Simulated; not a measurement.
# BaNH3Br2, PBE: a self-consistent calculation at fixed positions

Program: an electronic-structure code (development build), plane waves with its own PAW datasets. The system is an isolated atom, molecule or cluster in a periodic box.

## Input

Lengths are in Å, energies in eV and positions fractional. Keys for the starting density, mixing and convergence are left out.

```yaml
crystal:
  lattice:
    - [17.976062, 0.0, 0.0]
    - [0.0, 17.976062, 0.0]
    - [0.0, 0.0, 17.976062]
  atoms:
    - { symbol: Ba, position: [0.5, 0.5, 0.5] }
    - { symbol: "N", position: [0.649748023, 0.5, 0.5] }
    - { symbol: H, position: [0.670175189, 0.5, 0.552937698] }
    - { symbol: H, position: [0.670175189, 0.454154609, 0.473531151] }
    - { symbol: H, position: [0.670175189, 0.545845391, 0.473531151] }
    - { symbol: Br, position: [0.406670696, 0.661651097, 0.5] }
    - { symbol: Br, position: [0.406670696, 0.338348903, 0.5] }
kpoints:
  mp_grid: { grid: [1, 1, 1], shift: [0.0, 0.0, 0.0] }
magnetization:
  spin_polarized: false
scf:
  occupations: { method: gaussian, width: 0.0173 }
  lower_state_search: "off"
hamiltonian:
  pseudopotentials: { kind: paw }
  xc: pbe
basis:
  ecutwfc: 420
```

## Result

- Free energy: -11952.4942 eV per cell, -1707.4992 eV per atom (its zero depends on the PAW datasets)
- Energy extrapolated to zero smearing: -11952.4942 eV per cell
- Valence electrons: 32
- k-points at the start of the run: 1
- Spin: not polarised

Electrons near each atom are the smooth valence density's integral over a sphere (radii in Å: Ba 1.40, N 1.02, H 0.66, Br 1.40). The spheres may overlap, only waves up to 11 Å⁻¹ are summed, and the values aren't ionic charges.

| Atom | Electrons |
|---|---|
| Ba 1 | 7.30 |
| N 2 | 5.48 |
| H 3 | 0.95 |
| H 4 | 0.95 |
| H 5 | 0.95 |
| Br 6 | 6.00 |
| Br 7 | 6.00 |

Long-wave Fourier components of the smooth valence density, as its integral over the cell times exp(-iG·r), in electrons:

| h k l | d, Å | Re | Im |
|---|---|---|---|
| 0 0 1 | 17.976 | -31.2 | 0.00 |
| 0 1 0 | 17.976 | -24.2 | 0.00 |
| 1 0 0 | 17.976 | -25.4 | -1.81 |
| 0 1 1 | 12.711 | 23.6 | -0.01 |
| 0 1 -1 | 12.711 | 23.6 | 0.01 |
| 1 0 1 | 12.711 | 24.7 | 1.70 |
| 1 0 -1 | 12.711 | 24.7 | 1.70 |
| 1 1 0 | 12.711 | 19.0 | -2.00 |
| 1 -1 0 | 12.711 | 19.0 | -2.00 |
| 1 1 1 | 10.379 | -18.5 | 2.01 |
| 1 1 -1 | 10.379 | -18.5 | 2.00 |
| 1 -1 1 | 10.379 | -18.5 | 2.01 |
| 1 -1 -1 | 10.379 | -18.5 | 2.00 |
| 0 0 2 | 8.988 | 28.9 | 0.02 |

This state isn't known to be the ground state.
